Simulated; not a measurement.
# Lu, a composed functional: a self-consistent calculation at fixed positions

Program: an electronic-structure code (development build), plane waves with its own PAW datasets. The system is an isolated atom, molecule or cluster in a periodic box.

## Input

Lengths are in Å, energies in eV and positions fractional. Keys for the starting density, mixing and convergence are left out.

```yaml
crystal:
  lattice:
    - [10.437263, 0.0, 0.0]
    - [0.0, 8.38595, 0.0]
    - [0.0, 0.0, 10.525656]
  atoms:
    - { symbol: Lu, position: [0.414514, 0.437732, 0.538679] }
kpoints:
  mp_grid: { grid: [1, 1, 1], shift: [0.0, 0.0, 0.0] }
magnetization:
  spin_polarized: false
scf:
  occupations: { method: fermi_dirac, width: 0.1088 }
  lower_state_search: "off"
hamiltonian:
  pseudopotentials: { kind: paw }
  xc: { exchange: { b88: 0.56, pbe: 0.44 }, correlation: pbe }
basis:
  ecutwfc: 420
```

## Result

- Free energy: -14747.8075 eV per cell, -14747.8075 eV per atom (its zero depends on the PAW datasets)
- Energy extrapolated to zero smearing: -14747.6325 eV per cell
- Valence electrons: 25
- k-points at the start of the run: 1
- Spin: not polarised

Electrons near each atom are the smooth valence density's integral over a sphere (radii in Å: Lu 1.40). The spheres may overlap, only waves up to 11 Å⁻¹ are summed, and the values aren't ionic charges.

| Atom | Electrons |
|---|---|
| Lu 1 | 22.70 |

Long-wave Fourier components of the smooth valence density, as its integral over the cell times exp(-iG·r), in electrons:

| h k l | d, Å | Re | Im |
|---|---|---|---|
| 0 0 1 | 10.526 | -23.2 | 5.76 |
| 1 0 0 | 10.437 | -20.5 | -12.2 |
| 0 1 0 | 8.386 | -21.6 | -8.91 |
| 1 0 1 | 7.411 | 22.0 | 6.66 |
| 1 0 -1 | 7.411 | 16.3 | 16.2 |
| 0 1 1 | 6.559 | 22.2 | 3.32 |
| 0 1 -1 | 6.559 | 18.1 | 13.3 |
| 1 1 0 | 6.537 | 13.5 | 18.0 |
| 1 -1 0 | 6.537 | 22.2 | 3.27 |
| 1 1 1 | 5.553 | -16.8 | -13.7 |
| 1 1 -1 | 5.553 | -8.44 | -20.0 |
| 1 -1 1 | 5.553 | -21.6 | 2.11 |
| 1 -1 -1 | 5.553 | -20.1 | -8.23 |
| 0 0 2 | 5.263 | 19.0 | -10.0 |

This state isn't known to be the ground state.
